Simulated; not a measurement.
# Pd3S8P2, PBE: a self-consistent calculation at fixed positions

Program: an electronic-structure code (development build), plane waves with its own PAW datasets. The cell is strained, with displaced atoms. It was generated, and needn't be a real material.

## Input

Lengths are in Å, energies in eV and positions fractional. Keys for the starting density, mixing and convergence are left out.

```yaml
crystal:
  lattice:
    - [6.833357, 0.003877, -0.005873]
    - [-3.413321, 5.929026, 0.006649]
    - [-0.006219, 0.00454, 7.227044]
  atoms:
    - { symbol: Pd, position: [0.490112, 0.997057, 0.011365] }
    - { symbol: Pd, position: [0.007836, 0.500372, 0.99968] }
    - { symbol: Pd, position: [0.494782, 0.508373, 0.997357] }
    - { symbol: S, position: [0.166266, 0.815103, 0.165325] }
    - { symbol: S, position: [0.171773, 0.343808, 0.176345] }
    - { symbol: S, position: [0.667824, 0.819992, 0.185674] }
    - { symbol: S, position: [0.833456, 0.177129, 0.831258] }
    - { symbol: S, position: [0.337642, 0.167111, 0.823052] }
    - { symbol: S, position: [0.838908, 0.661477, 0.83329] }
    - { symbol: P, position: [0.323881, 0.654689, 0.295462] }
    - { symbol: P, position: [0.656998, 0.318743, 0.708609] }
    - { symbol: S, position: [0.328319, 0.653461, 0.583681] }
    - { symbol: S, position: [0.675235, 0.33085, 0.418379] }
kpoints:
  mp_grid: { grid: [3, 3, 3], shift: [0.0, 0.5, 0.5] }
magnetization:
  spin_polarized: false
scf:
  occupations: { method: fermi_dirac }
  lower_state_search: "off"
hamiltonian:
  pseudopotentials: { kind: paw }
  xc: pbe
basis:
  ecutwfc: 420
```

## Result

- Free energy: -29648.6046 eV per cell, -2280.6619 eV per atom (its zero depends on the PAW datasets)
- Energy extrapolated to zero smearing: -29648.6010 eV per cell
- Valence electrons: 112
- k-points at the start of the run: 14
- Spin: not polarised

Electrons near each atom are the smooth valence density's integral over a sphere (radii in Å: Pd 1.40, S 1.32, P 1.39). The spheres may overlap, only waves up to 11 Å⁻¹ are summed, and the values aren't ionic charges.

| Atom | Electrons |
|---|---|
| Pd 1 | 17.53 |
| Pd 2 | 17.77 |
| Pd 3 | 17.55 |
| S 4 | 5.68 |
| S 5 | 5.63 |
| S 6 | 5.40 |
| S 7 | 5.54 |
| S 8 | 5.51 |
| S 9 | 5.43 |
| P 10 | 5.38 |
| P 11 | 5.27 |
| S 12 | 5.28 |
| S 13 | 5.25 |

Long-wave Fourier components of the smooth valence density, as its integral over the cell times exp(-iG·r), in electrons:

| h k l | d, Å | Re | Im |
|---|---|---|---|
| 0 0 1 | 7.227 | 52.3 | -0.98 |
| 0 1 0 | 5.931 | -21.5 | 1.00 |
| 1 0 0 | 5.924 | -19.5 | -2.51 |
| 1 -1 0 | 5.918 | -20.8 | 1.57 |
| 0 1 1 | 4.588 | -0.36 | 0.99 |
| 1 -1 -1 | 4.584 | -17.3 | -0.34 |
| 1 0 -1 | 4.583 | -0.83 | -2.74 |
| 0 1 -1 | 4.582 | -17.4 | 2.05 |
| 1 0 1 | 4.580 | -15.7 | -1.53 |
| 1 -1 1 | 4.574 | -0.69 | 1.35 |
| 0 0 2 | 3.614 | 27.8 | -0.97 |
| 1 1 0 | 3.424 | -8.54 | 0.56 |
| 1 -2 0 | 3.421 | -8.38 | -4.10 |
| 2 -1 0 | 3.417 | -8.48 | 1.10 |

This state isn't known to be the ground state.
